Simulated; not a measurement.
# V4C8O8, PBE +U: a self-consistent calculation at fixed positions

Program: an electronic-structure code (development build), plane waves with its own PAW datasets. The cell is a known structure type with other elements put in, at an estimated volume. It was generated, and needn't be a real material.

## Input

Lengths are in Å, energies in eV and positions fractional. Keys for the starting density, mixing and convergence are left out.

```yaml
crystal:
  lattice:
    - [5.7523061, 5.7523061, 0.0]
    - [0.0, 5.7523061, 5.7523061]
    - [5.7523061, 0.0, 5.7523061]
  atoms:
    - { symbol: V, position: [0.25, 0.25, 0.25], spin: 2.0 }
    - { symbol: V, position: [0.75, 0.75, 0.75], spin: 2.0 }
    - { symbol: C, position: [0.09615, 0.09615, 0.09615], spin: 0.0 }
    - { symbol: C, position: [0.59615, 0.59615, 0.59615], spin: 0.0 }
    - { symbol: C, position: [0.09615, 0.71155, 0.09615], spin: 0.0 }
    - { symbol: C, position: [0.59615, 0.21155, 0.59615], spin: 0.0 }
    - { symbol: C, position: [0.21155, 0.59615, 0.59615], spin: 0.0 }
    - { symbol: C, position: [0.71155, 0.09615, 0.09615], spin: 0.0 }
    - { symbol: C, position: [0.09615, 0.09615, 0.71155], spin: 0.0 }
    - { symbol: C, position: [0.59615, 0.59615, 0.21155], spin: 0.0 }
    - { symbol: V, position: [0.0, 0.0, 0.0], spin: 2.0 }
    - { symbol: V, position: [0.5, 0.5, 0.5], spin: 2.0 }
    - { symbol: O, position: [0.1494, 0.1494, 0.1494], spin: 0.0 }
    - { symbol: O, position: [0.6494, 0.6494, 0.6494], spin: 0.0 }
    - { symbol: O, position: [0.1494, 0.5518, 0.1494], spin: 0.0 }
    - { symbol: O, position: [0.6494, 0.0518, 0.6494], spin: 0.0 }
    - { symbol: O, position: [0.0518, 0.6494, 0.6494], spin: 0.0 }
    - { symbol: O, position: [0.5518, 0.1494, 0.1494], spin: 0.0 }
    - { symbol: O, position: [0.1494, 0.1494, 0.5518], spin: 0.0 }
    - { symbol: O, position: [0.6494, 0.6494, 0.0518], spin: 0.0 }
kpoints:
  mp_grid: { grid: [3, 3, 3], shift: [0.0, 0.0, 0.0] }
magnetization:
  spin_polarized: true
scf:
  occupations: { method: methfessel_paxton, width: 0.0195 }
hamiltonian:
  pseudopotentials: { kind: paw }
  xc: pbe
  hubbard:
    projectors: all-electron-ortho-atomic
    sites: [{ species: V, l: d, u_eff: 5.04 }]
basis:
  ecutwfc: 420
```

## Result

- Free energy: -18159.2247 eV per cell, -907.9612 eV per atom (its zero depends on the PAW datasets)
- Energy extrapolated to zero smearing: -18159.2248 eV per cell
- Valence electrons: 132
- k-points at the start of the run: 14 (the crystal's symmetry wasn't imposed)
- Spin: collinear
- Total spin moment of the cell: about 0.0 μB

Electrons near each atom are the smooth valence density's integral over a sphere (radii in Å: V 1.40, C 1.06, O 0.95). The spheres may overlap, only waves up to 11 Å⁻¹ are summed, and the values aren't ionic charges. The spin moments are the program's own, from other spheres that don't overlap.

| Atom | Electrons | Spin moment, μB |
|---|---|---|
| V 1 | 12.46 | 2.42 |
| V 2 | 12.46 | 2.42 |
| C 3 | 5.42 | 0.03 |
| C 4 | 5.42 | 0.03 |
| C 5 | 5.41 | 0.01 |
| C 6 | 5.41 | 0.01 |
| C 7 | 5.42 | 0.03 |
| C 8 | 5.42 | 0.03 |
| C 9 | 5.42 | 0.03 |
| C 10 | 5.42 | 0.03 |
| V 11 | 13.19 | -1.72 |
| V 12 | 13.19 | -1.72 |
| O 13 | 6.26 | -0.06 |
| O 14 | 6.26 | -0.06 |
| O 15 | 6.26 | -0.08 |
| O 16 | 6.26 | -0.08 |
| O 17 | 6.26 | -0.06 |
| O 18 | 6.26 | -0.06 |
| O 19 | 6.26 | -0.06 |
| O 20 | 6.26 | -0.06 |

Long-wave Fourier components of the smooth valence density, as its integral over the cell times exp(-iG·r), in electrons:

| h k l | d, Å | Re | Im |
|---|---|---|---|
| 0 1 1 | 5.752 | -3.07 | -0.04 |
| 1 0 1 | 5.752 | -3.07 | 0.04 |
| 1 1 0 | 5.752 | -3.07 | -0.04 |
| 0 1 -1 | 4.067 | 46.9 | -0.14 |
| 1 0 -1 | 4.067 | 46.8 | 0.00 |
| 1 1 2 | 4.067 | 46.8 | 0.00 |
| 1 2 1 | 4.067 | 46.9 | -0.14 |
| 1 -1 0 | 4.067 | 46.9 | 0.14 |
| 2 1 1 | 4.067 | 46.8 | 0.00 |
| 0 0 2 | 3.321 | -0.15 | -47.7 |
| 0 2 0 | 3.321 | -0.56 | -47.5 |
| 2 0 0 | 3.321 | -0.15 | -47.7 |
| 2 2 2 | 3.321 | -0.15 | 47.7 |
| 0 2 2 | 2.876 | -7.50 | -0.19 |

This state isn't known to be the ground state.
